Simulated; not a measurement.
# MoRb2Cl6, PBE: a self-consistent calculation at fixed positions

Program: an electronic-structure code (development build), plane waves with its own PAW datasets. The cell is a known structure type with other elements put in, then strained and with its atoms displaced. It was generated, and needn't be a real material.

## Input

Lengths are in Å, energies in eV and positions fractional. Keys for the starting density, mixing and convergence are left out.

```yaml
crystal:
  lattice:
    - [-0.006871, 4.890489, 4.83808]
    - [4.880961, 0.033054, 4.798154]
    - [4.911706, 4.881309, 0.002309]
  atoms:
    - { symbol: Mo, position: [0.019491, 0.969497, 0.009505] }
    - { symbol: Rb, position: [0.237473, 0.255172, 0.251847] }
    - { symbol: Rb, position: [0.742942, 0.75142, 0.741654] }
    - { symbol: Cl, position: [0.749537, 0.23974, 0.283659] }
    - { symbol: Cl, position: [0.224321, 0.775456, 0.238187] }
    - { symbol: Cl, position: [0.218843, 0.763446, 0.751542] }
    - { symbol: Cl, position: [0.759965, 0.232126, 0.772189] }
    - { symbol: Cl, position: [0.243723, 0.237497, 0.78315] }
    - { symbol: Cl, position: [0.768976, 0.760009, 0.23918] }
kpoints:
  mp_grid: { grid: [3, 3, 3], shift: [0.0, 0.0, 0.0] }
magnetization:
  spin_polarized: false
scf:
  occupations: { method: fermi_dirac }
  lower_state_search: "off"
hamiltonian:
  pseudopotentials: { kind: paw }
  xc: pbe
basis:
  ecutwfc: 420
```

## Result

- Free energy: -17979.1284 eV per cell, -1997.6809 eV per atom (its zero depends on the PAW datasets)
- Energy extrapolated to zero smearing: -17978.9822 eV per cell
- Valence electrons: 74
- k-points at the start of the run: 14
- Spin: not polarised

Electrons near each atom are the smooth valence density's integral over a sphere (radii in Å: Mo 1.40, Rb 1.40, Cl 1.28). The spheres may overlap, only waves up to 11 Å⁻¹ are summed, and the values aren't ionic charges.

| Atom | Electrons |
|---|---|
| Mo 1 | 12.96 |
| Rb 2 | 7.46 |
| Rb 3 | 7.46 |
| Cl 4 | 6.20 |
| Cl 5 | 6.41 |
| Cl 6 | 6.28 |
| Cl 7 | 6.25 |
| Cl 8 | 6.26 |
| Cl 9 | 6.33 |

Long-wave Fourier components of the smooth valence density, as its integral over the cell times exp(-iG·r), in electrons:

| h k l | d, Å | Re | Im |
|---|---|---|---|
| 1 0 0 | 5.636 | 14.9 | -1.09 |
| 1 1 1 | 5.625 | 11.4 | 0.10 |
| 0 0 1 | 5.621 | 12.6 | -0.68 |
| 0 1 0 | 5.574 | 14.2 | 1.90 |
| 0 1 1 | 4.900 | 8.69 | 1.48 |
| 1 0 1 | 4.869 | 8.71 | -4.52 |
| 1 1 0 | 4.817 | 8.85 | 1.81 |
| 1 1 2 | 3.462 | 10.2 | 0.37 |
| 1 0 -1 | 3.448 | 10.3 | -1.48 |
| 1 -1 0 | 3.445 | 9.98 | -3.80 |
| 2 1 1 | 3.439 | 9.96 | 1.67 |
| 1 2 1 | 3.422 | 9.79 | 2.94 |
| 0 1 -1 | 3.409 | 9.95 | 1.88 |
| 0 1 2 | 2.956 | 10.9 | 0.17 |

This state isn't known to be the ground state.
